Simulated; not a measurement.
# K2Na2Se2, PBE: a self-consistent calculation at fixed positions

Program: an electronic-structure code (development build), plane waves with its own PAW datasets. The cell is a known structure type with other elements put in, at an estimated volume. It was generated, and needn't be a real material.

## Input

Lengths are in Å, energies in eV and positions fractional. Keys for the starting density, mixing and convergence are left out.

```yaml
crystal:
  lattice:
    - [4.731896, 0.0, 0.0]
    - [0.0, 4.731896, 0.0]
    - [0.0, 0.0, 7.616781]
  atoms:
    - { symbol: K, position: [0.0, 0.5, 0.6493] }
    - { symbol: K, position: [0.5, 0.0, 0.3507] }
    - { symbol: Na, position: [0.0, 0.0, 0.0] }
    - { symbol: Na, position: [0.5, 0.5, 0.0] }
    - { symbol: Se, position: [0.0, 0.5, 0.2056] }
    - { symbol: Se, position: [0.5, 0.0, 0.7944] }
kpoints:
  mp_grid: { grid: [4, 4, 3], shift: [0.5, 0.5, 0.0] }
magnetization:
  spin_polarized: false
scf:
  occupations: { method: gaussian, width: 0.2916 }
  lower_state_search: "off"
hamiltonian:
  pseudopotentials: { kind: paw }
  xc: pbe
basis:
  ecutwfc: 420
```

## Result

- Free energy: -16993.1014 eV per cell, -2832.1836 eV per atom (its zero depends on the PAW datasets)
- Energy extrapolated to zero smearing: -16993.1014 eV per cell
- Valence electrons: 68
- k-points at the start of the run: 6
- Spin: not polarised

Electrons near each atom are the smooth valence density's integral over a sphere (radii in Å: K 1.40, Na 1.40, Se 1.40). The spheres may overlap, only waves up to 11 Å⁻¹ are summed, and the values aren't ionic charges.

| Atom | Electrons |
|---|---|
| K 1 | 7.82 |
| K 2 | 7.82 |
| Na 3 | 8.37 |
| Na 4 | 8.37 |
| Se 5 | 15.04 |
| Se 6 | 15.04 |

Long-wave Fourier components of the smooth valence density, as the integral over the cell of the density times exp(-iG·r), in electrons:

| h k l | d, Å | Re | Im |
|---|---|---|---|
| 0 0 1 | 7.617 | 15.8 | 0.00 |
| 0 1 1 | 4.019 | 0.00 | 14.8 |
| 0 1 -1 | 4.019 | 0.00 | -14.8 |
| 1 0 1 | 4.019 | 0.00 | -14.8 |
| 1 0 -1 | 4.019 | 0.00 | 14.8 |
| 0 0 2 | 3.808 | -10.6 | 0.00 |
| 1 1 0 | 3.346 | -20.6 | 0.00 |
| 1 -1 0 | 3.346 | -20.6 | 0.00 |
| 1 1 1 | 3.063 | 13.5 | 0.00 |
| 1 1 -1 | 3.063 | 13.5 | 0.00 |
| 1 -1 1 | 3.063 | 13.5 | 0.00 |
| 1 -1 -1 | 3.063 | 13.5 | 0.00 |
| 0 1 2 | 2.967 | 0.00 | 21.0 |
| 0 1 -2 | 2.967 | 0.00 | -21.0 |

This state isn't known to be the ground state.
